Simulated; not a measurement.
# S2YNa, PBE: a self-consistent calculation at fixed positions

Program: an electronic-structure code (development build), plane waves with its own PAW datasets. The cell is a known structure type with other elements put in, at an estimated volume. It was generated, and needn't be a real material.

## Input

Lengths are in Å, energies in eV and positions fractional. Keys for the starting density, mixing and convergence are left out.

```yaml
crystal:
  lattice:
    - [2.006397, 3.475177, 0.0]
    - [-2.006397, 3.475177, 0.0]
    - [0.0, -2.316785, 6.784769]
  atoms:
    - { symbol: S, position: [0.258, 0.258, 0.774] }
    - { symbol: S, position: [0.742, 0.742, 0.226] }
    - { symbol: "Y", position: [0.0, 0.0, 0.0] }
    - { symbol: Na, position: [0.5, 0.5, 0.5] }
kpoints:
  mp_grid: { grid: [5, 5, 3], shift: [0.5, 0.5, 0.5] }
magnetization:
  spin_polarized: false
scf:
  occupations: { method: fermi_dirac }
  lower_state_search: "off"
hamiltonian:
  pseudopotentials: { kind: paw }
  xc: pbe
basis:
  ecutwfc: 420
```

## Result

- Free energy: -7146.7096 eV per cell, -1786.6774 eV per atom (its zero depends on the PAW datasets)
- Energy extrapolated to zero smearing: -7146.7096 eV per cell
- Valence electrons: 32
- k-points at the start of the run: 24
- Spin: not polarised

Electrons near each atom are the smooth valence density's integral over a sphere (radii in Å: S 1.32, Y 1.40, Na 1.40). The spheres may overlap, only waves up to 11 Å⁻¹ are summed, and the values aren't ionic charges.

| Atom | Electrons |
|---|---|
| S 1 | 5.38 |
| S 2 | 5.38 |
| Y 3 | 8.79 |
| Na 4 | 8.22 |

Long-wave Fourier components of the smooth valence density, as its integral over the cell times exp(-iG·r), in electrons:

| h k l | d, Å | Re | Im |
|---|---|---|---|
| 0 0 1 | 6.785 | 2.43 | 0.00 |
| 1 0 0 | 3.426 | -1.37 | 0.00 |
| 0 1 0 | 3.426 | -1.37 | 0.00 |
| 1 1 -1 | 3.426 | -1.37 | 0.00 |
| 0 0 2 | 3.392 | 6.70 | 0.00 |
| 1 0 -1 | 3.289 | 6.42 | 0.00 |
| 0 1 -1 | 3.289 | 6.42 | 0.00 |
| 1 1 0 | 3.289 | 6.42 | 0.00 |
| 0 1 1 | 2.870 | 16.3 | 0.00 |
| 1 0 1 | 2.870 | 16.3 | 0.00 |
| 1 1 -2 | 2.870 | 16.3 | 0.00 |
| 0 1 -2 | 2.643 | -2.89 | 0.00 |
| 1 0 -2 | 2.643 | -2.89 | 0.00 |
| 1 1 1 | 2.643 | -2.89 | 0.00 |

This state isn't known to be the ground state.
